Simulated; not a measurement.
# CdO4H4, a composed functional: a self-consistent calculation at fixed positions

Program: an electronic-structure code (development build), plane waves with its own PAW datasets. The system is an isolated atom, molecule or cluster in a periodic box.

## Input

Lengths are in Å, energies in eV and positions fractional. Keys for the starting density, mixing and convergence are left out.

```yaml
crystal:
  lattice:
    - [15.909427, 0.0, 0.0]
    - [0.0, 15.909427, 0.0]
    - [0.0, 0.0, 15.909427]
  atoms:
    - { symbol: Cd, position: [0.5, 0.5, 0.5] }
    - { symbol: O, position: [0.626469047, 0.5, 0.5] }
    - { symbol: H, position: [0.652239931, 0.5, 0.555313118] }
    - { symbol: O, position: [0.5, 0.626469047, 0.5] }
    - { symbol: H, position: [0.5, 0.652239931, 0.555313118] }
    - { symbol: O, position: [0.373530953, 0.5, 0.5] }
    - { symbol: H, position: [0.347760069, 0.5, 0.555313118] }
    - { symbol: O, position: [0.5, 0.373530953, 0.5] }
    - { symbol: H, position: [0.5, 0.347760069, 0.555313118] }
kpoints:
  mp_grid: { grid: [1, 1, 1], shift: [0, 0, 0] }
magnetization:
  spin_polarized: false
scf:
  occupations: { method: methfessel_paxton, width: 0.0983 }
hamiltonian:
  pseudopotentials: { kind: paw }
  xc:
    exchange: pbe
    correlation: pbe
    exx: [{ coeff: 0.178, omega: 1.195 }, { coeff: 0.054 }]
basis:
  ecutwfc: 420
```

## Result

- Free energy: -10582.0939 eV per cell, -1175.7882 eV per atom (its zero depends on the PAW datasets)
- Valence electrons: 48
- k-points at the start of the run: 1
- Spin: not polarised

Electrons near each atom are the smooth valence density's integral over a sphere (radii in Å: Cd 1.40, O 0.95, H 0.66). The spheres may overlap, only waves up to 11 Å⁻¹ are summed, and the values aren't ionic charges.

| Atom | Electrons |
|---|---|
| Cd 1 | 19.14 |
| O 2 | 5.73 |
| H 3 | 1.04 |
| O 4 | 5.73 |
| H 5 | 1.04 |
| O 6 | 5.73 |
| H 7 | 1.04 |
| O 8 | 5.73 |
| H 9 | 1.04 |

Long-wave Fourier components of the smooth valence density, as its integral over the cell times exp(-iG·r), in electrons:

| h k l | d, Å | Re | Im |
|---|---|---|---|
| 0 0 1 | 15.909 | -47.2 | 0.98 |
| 0 1 0 | 15.909 | -42.9 | 0.00 |
| 1 0 0 | 15.909 | -42.9 | 0.00 |
| 0 1 1 | 11.250 | 42.2 | -0.79 |
| 0 1 -1 | 11.250 | 42.2 | 0.79 |
| 1 0 1 | 11.250 | 42.2 | -0.79 |
| 1 0 -1 | 11.250 | 42.2 | 0.79 |
| 1 1 0 | 11.250 | 37.9 | 0.00 |
| 1 -1 0 | 11.250 | 37.9 | 0.00 |
| 1 1 1 | 9.185 | -37.3 | 0.59 |
| 1 1 -1 | 9.185 | -37.3 | -0.59 |
| 1 -1 1 | 9.185 | -37.3 | 0.59 |
| 1 -1 -1 | 9.185 | -37.3 | -0.59 |
| 0 0 2 | 7.955 | 44.8 | -1.77 |

This state isn't known to be the ground state.
